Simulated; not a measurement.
# KHg4P3, a composed functional: a self-consistent calculation at fixed positions

Program: an electronic-structure code (development build), plane waves with its own PAW datasets. The cell is a known structure type with other elements put in, then strained and with its atoms displaced. It was generated, and needn't be a real material.

## Input

Lengths are in Å, energies in eV and positions fractional. Keys for the starting density, mixing and convergence are left out.

```yaml
crystal:
  lattice:
    - [4.472608, -0.014302, 0.016161]
    - [-2.248691, 3.852465, -0.02459]
    - [-2.196651, 1.237277, 12.063813]
  atoms:
    - { symbol: K, position: [0.496034, 0.493292, 0.498247] }
    - { symbol: Hg, position: [0.076598, 0.902321, 0.268758] }
    - { symbol: Hg, position: [0.91515, 0.096596, 0.728445] }
    - { symbol: Hg, position: [0.284605, 0.685255, 0.905463] }
    - { symbol: Hg, position: [0.703492, 0.311822, 0.095962] }
    - { symbol: P, position: [0.240674, 0.77528, 0.691995] }
    - { symbol: P, position: [0.771066, 0.235032, 0.311749] }
    - { symbol: P, position: [0.000785, 0.002271, 0.001218] }
kpoints:
  mp_grid: { grid: [5, 5, 2], shift: [0.0, 0.0, 0.5] }
magnetization:
  spin_polarized: false
scf:
  occupations: { method: gaussian, width: 0.099 }
  lower_state_search: "off"
hamiltonian:
  pseudopotentials: { kind: paw }
  xc: { exchange: r2scan, correlation: pbe }
basis:
  ecutwfc: 500
```

## Result

- Free energy: -59123.8811 eV per cell, -7390.4851 eV per atom (its zero depends on the PAW datasets)
- Energy extrapolated to zero smearing: -59123.8786 eV per cell
- Valence electrons: 104
- k-points at the start of the run: 25
- Spin: not polarised

Electrons near each atom are the smooth valence density's integral over a sphere (radii in Å: K 1.40, Hg 1.40, P 1.39). The spheres may overlap, only waves up to 11 Å⁻¹ are summed, and the values aren't ionic charges.

| Atom | Electrons |
|---|---|
| K 1 | 7.82 |
| Hg 2 | 18.57 |
| Hg 3 | 18.58 |
| Hg 4 | 18.51 |
| Hg 5 | 18.51 |
| P 6 | 4.47 |
| P 7 | 4.46 |
| P 8 | 4.32 |

Long-wave Fourier components of the smooth valence density, as its integral over the cell times exp(-iG·r), in electrons:

| h k l | d, Å | Re | Im |
|---|---|---|---|
| 0 0 1 | 12.077 | 19.8 | -0.28 |
| 0 0 2 | 6.038 | -15.6 | -0.47 |
| 0 0 3 | 4.026 | 6.48 | -0.07 |
| 1 -1 -1 | 3.851 | 13.0 | 0.26 |
| 1 0 0 | 3.835 | 15.5 | 0.20 |
| 0 1 0 | 3.827 | 10.1 | -0.35 |
| 1 -1 0 | 3.799 | -7.02 | -0.42 |
| 1 0 -1 | 3.770 | -7.63 | -0.52 |
| 0 1 1 | 3.755 | -7.44 | 0.54 |
| 1 -1 -2 | 3.551 | 1.81 | 0.11 |
| 0 1 -1 | 3.550 | -0.87 | 0.26 |
| 1 0 1 | 3.550 | 5.30 | -0.30 |
| 1 -1 1 | 3.433 | -54.4 | -1.48 |
| 1 0 -2 | 3.401 | -54.3 | -1.52 |

This state isn't known to be the ground state.
